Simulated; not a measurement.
# Ge4Cu2, PBEsol +U with spin-orbit coupling: a self-consistent calculation at fixed positions

Program: an electronic-structure code (development build), plane waves with its own PAW datasets. The cell is a known structure type with other elements put in, at an estimated volume. It was generated, and needn't be a real material.

## Input

Lengths are in Å, energies in eV and positions fractional. Keys for the starting density, mixing and convergence are left out.

```yaml
crystal:
  lattice:
    - [-3.04767097, 3.04767097, 2.48916056]
    - [3.04767097, -3.04767097, 2.48916056]
    - [3.04767097, 3.04767097, -2.48916056]
  atoms:
    - { symbol: Ge, position: [0.6563, 0.1563, 0.8126] }
    - { symbol: Ge, position: [0.1563, 0.3437, 0.5] }
    - { symbol: Ge, position: [0.3437, 0.8437, 0.1874] }
    - { symbol: Ge, position: [0.8437, 0.6563, 0.5] }
    - { symbol: Cu, position: [0.25, 0.25, 0.0], spin: 1, spin_axis: [0.61233, 0.61233, -0.50011] }
    - { symbol: Cu, position: [0.75, 0.75, 0.0], spin: -1, spin_axis: [0.61233, 0.61233, -0.50011] }
kpoints:
  mp_grid: { grid: [5, 5, 4], shift: [0.5, 0.5, 0.0] }
magnetization:
  noncollinear: true
  spin_orbit: true
scf:
  occupations: { method: methfessel_paxton, width: 0.0156 }
hamiltonian:
  pseudopotentials: { kind: paw_fr }
  xc: pbesol
  hubbard:
    projectors: all-electron-ortho-atomic
    sites: [{ species: Cu, l: d, u_eff: 5.29 }]
basis:
  ecutwfc: 420
```

## Result

- Free energy: -30190.6374 eV per cell, -5031.7729 eV per atom (its zero depends on the PAW datasets)
- Energy extrapolated to zero smearing: -30190.6374 eV per cell
- Valence electrons: 94
- k-points at the start of the run: 60
- Spin: spinor wavefunctions, with every site's spin moment under 0.01 μB

Electrons near each atom are the smooth valence density's integral over a sphere (radii in Å: Ge 1.40, Cu 1.40). The spheres may overlap, only waves up to 11 Å⁻¹ are summed, and the values aren't ionic charges.

| Atom | Electrons |
|---|---|
| Ge 1 | 12.89 |
| Ge 2 | 12.89 |
| Ge 3 | 12.89 |
| Ge 4 | 12.89 |
| Cu 5 | 18.97 |
| Cu 6 | 18.97 |

Eigenvalues of the Hubbard occupation matrices (spin and orbital together):

- Cu 5 3d: 0.97 0.97 0.98 0.98 0.98 0.98 0.98 0.98 0.98 0.98
- Cu 6 3d: 0.97 0.97 0.98 0.98 0.98 0.98 0.98 0.98 0.98 0.98

Long-wave Fourier components of the smooth valence density, as its integral over the cell times exp(-iG·r), in electrons:

| h k l | d, Å | Re | Im |
|---|---|---|---|
| 0 0 1 | 4.310 | 19.0 | 0.00 |
| 1 -1 0 | 4.310 | 19.0 | 0.00 |
| 1 -1 1 | 3.048 | 14.5 | 0.00 |
| 1 -1 -1 | 3.048 | 14.5 | 0.00 |
| 1 1 -1 | 2.489 | 7.76 | 0.00 |
| 0 1 1 | 2.391 | 25.6 | 0.00 |
| 0 1 -2 | 2.391 | -25.6 | 0.00 |
| 1 0 1 | 2.391 | -25.6 | 0.00 |
| 1 0 -2 | 2.391 | 25.6 | 0.00 |
| 1 -2 0 | 2.391 | -25.6 | 0.00 |
| 1 -2 1 | 2.391 | 25.6 | 0.00 |
| 2 -1 0 | 2.391 | 25.6 | 0.00 |
| 2 -1 -1 | 2.391 | -25.6 | 0.00 |
| 0 2 -1 | 2.155 | -33.6 | 0.00 |

This state isn't known to be the ground state.
